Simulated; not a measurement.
# Li4In4S8, r2SCAN: a self-consistent calculation at fixed positions

Program: an electronic-structure code (development build), plane waves with its own PAW datasets. The cell is strained, with displaced atoms. It was generated, and needn't be a real material.

## Input

Lengths are in Å, energies in eV and positions fractional. Keys for the starting density, mixing and convergence are left out.

```yaml
crystal:
  lattice:
    - [6.491762, 0.028121, 0.0125]
    - [0.029915, 7.094301, 0.085284]
    - [0.015543, 0.099686, 8.385562]
  atoms:
    - { symbol: Li, position: [0.562583, 0.074464, 0.374179] }
    - { symbol: Li, position: [0.528877, 0.554142, 0.139823] }
    - { symbol: Li, position: [0.055706, 0.943202, 0.605991] }
    - { symbol: Li, position: [0.090888, 0.406651, 0.90964] }
    - { symbol: In, position: [0.045185, 0.39307, 0.367327] }
    - { symbol: In, position: [0.044535, 0.910206, 0.117173] }
    - { symbol: In, position: [0.602626, 0.55439, 0.627067] }
    - { symbol: In, position: [0.53911, 0.063029, 0.853108] }
    - { symbol: S, position: [0.156808, 0.597184, 0.116591] }
    - { symbol: S, position: [0.160269, 0.113149, 0.359416] }
    - { symbol: S, position: [0.655232, 0.4004, 0.867386] }
    - { symbol: S, position: [0.671555, 0.934853, 0.621634] }
    - { symbol: S, position: [0.68536, 0.390525, 0.356653] }
    - { symbol: S, position: [0.691616, 0.948245, 0.115214] }
    - { symbol: S, position: [0.165332, 0.578656, 0.641949] }
    - { symbol: S, position: [0.193004, 0.094139, 0.890867] }
kpoints:
  mp_grid: { grid: [3, 3, 2], shift: [0.0, 0.5, 0.0] }
magnetization:
  spin_polarized: false
scf:
  occupations: { method: cold, width: 0.0139 }
  lower_state_search: "off"
hamiltonian:
  pseudopotentials: { kind: paw }
  xc: r2scan
basis:
  ecutwfc: 500
```

## Result

- Free energy: -30529.2002 eV per cell, -1908.0750 eV per atom (its zero depends on the PAW datasets)
- Energy extrapolated to zero smearing: -30529.2002 eV per cell
- Valence electrons: 112
- k-points at the start of the run: 10
- Spin: not polarised

Electrons near each atom are the smooth valence density's integral over a sphere (radii in Å: Li 1.40, In 1.40, S 1.32). The spheres may overlap, only waves up to 11 Å⁻¹ are summed, and the values aren't ionic charges.

| Atom | Electrons |
|---|---|
| Li 1 | 2.78 |
| Li 2 | 2.64 |
| Li 3 | 2.58 |
| Li 4 | 2.85 |
| In 5 | 11.72 |
| In 6 | 11.61 |
| In 7 | 11.35 |
| In 8 | 11.66 |
| S 9 | 5.44 |
| S 10 | 5.58 |
| S 11 | 5.41 |
| S 12 | 5.39 |
| S 13 | 5.42 |
| S 14 | 5.43 |
| S 15 | 5.18 |
| S 16 | 5.49 |

Long-wave Fourier components of the smooth valence density, as the integral over the cell of the density times exp(-iG·r), in electrons:

| h k l | d, Å | Re | Im |
|---|---|---|---|
| 0 0 1 | 8.384 | 1.50 | 0.15 |
| 0 1 0 | 7.093 | 1.48 | -5.92 |
| 1 0 0 | 6.492 | 2.24 | 2.76 |
| 0 1 1 | 5.480 | 17.5 | 3.84 |
| 0 1 -1 | 5.352 | 20.5 | 3.09 |
| 1 0 1 | 5.142 | -7.29 | -28.5 |
| 1 0 -1 | 5.124 | 7.72 | 19.0 |
| 1 1 0 | 4.809 | -1.64 | 0.13 |
| 1 -1 0 | 4.769 | -0.76 | -2.70 |
| 1 1 1 | 4.206 | 2.90 | 9.10 |
| 0 0 2 | 4.192 | -2.84 | -0.56 |
| 1 -1 -1 | 4.169 | -6.23 | -6.51 |
| 1 1 -1 | 4.138 | 3.99 | 14.9 |
| 1 -1 1 | 4.121 | 1.35 | -8.74 |

This state isn't known to be the ground state.
